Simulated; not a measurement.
# Ag2Sn2Y2, PBE: a self-consistent calculation at fixed positions

Program: an electronic-structure code (development build), plane waves with its own PAW datasets. The cell is a known structure type with other elements put in, then strained and with its atoms displaced. It was generated, and needn't be a real material.

## Input

Lengths are in Å, energies in eV and positions fractional. Keys for the starting density, mixing and convergence are left out.

```yaml
crystal:
  lattice:
    - [4.692213, 0.008898, 0.046507]
    - [-2.3384, 3.986915, -0.067377]
    - [0.072934, -0.0799, 7.392442]
  atoms:
    - { symbol: Ag, position: [0.693887, 0.38316, 0.32164] }
    - { symbol: Ag, position: [0.304778, 0.645334, 0.803719] }
    - { symbol: Sn, position: [0.668572, 0.287781, 0.719317] }
    - { symbol: Sn, position: [0.344979, 0.652176, 0.228693] }
    - { symbol: "Y", position: [0.988831, 0.99134, 0.993827] }
    - { symbol: "Y", position: [0.942047, 0.021375, 0.524854] }
kpoints:
  mp_grid: { grid: [5, 5, 3], shift: [0.0, 0.5, 0.5] }
magnetization:
  spin_polarized: false
scf:
  occupations: { method: fermi_dirac }
  lower_state_search: "off"
hamiltonian:
  pseudopotentials: { kind: paw }
  xc: pbe
basis:
  ecutwfc: 420
```

## Result

- Free energy: -34929.1534 eV per cell, -5821.5256 eV per atom (its zero depends on the PAW datasets)
- Energy extrapolated to zero smearing: -34929.1315 eV per cell
- Valence electrons: 88
- k-points at the start of the run: 38
- Spin: not polarised

Electrons near each atom are the smooth valence density's integral over a sphere (radii in Å: Ag 1.40, Sn 1.40, Y 1.40). The spheres may overlap, only waves up to 11 Å⁻¹ are summed, and the values aren't ionic charges.

| Atom | Electrons |
|---|---|
| Ag 1 | 18.23 |
| Ag 2 | 18.26 |
| Sn 3 | 12.56 |
| Sn 4 | 12.40 |
| Y 5 | 8.85 |
| Y 6 | 9.00 |

Long-wave Fourier components of the smooth valence density, as the integral over the cell of the density times exp(-iG·r), in electrons:

| h k l | d, Å | Re | Im |
|---|---|---|---|
| 0 0 1 | 7.390 | -2.48 | 2.45 |
| 1 0 0 | 4.052 | -7.47 | 3.44 |
| 1 -1 0 | 4.037 | -11.6 | 4.79 |
| 0 1 0 | 3.991 | -14.7 | -0.32 |
| 0 0 2 | 3.695 | -25.7 | 12.6 |
| 1 -1 1 | 3.586 | -7.03 | 4.37 |
| 1 0 1 | 3.562 | 9.49 | -12.8 |
| 0 1 -1 | 3.544 | 3.82 | 6.05 |
| 1 0 -1 | 3.544 | -7.23 | -16.3 |
| 1 -1 -1 | 3.502 | 9.96 | 13.9 |
| 0 1 1 | 3.480 | -0.94 | 17.2 |
| 1 -1 2 | 2.765 | 27.0 | -6.28 |
| 0 1 -2 | 2.741 | 26.9 | 8.71 |
| 1 0 2 | 2.738 | 21.4 | -0.50 |

This state isn't known to be the ground state.
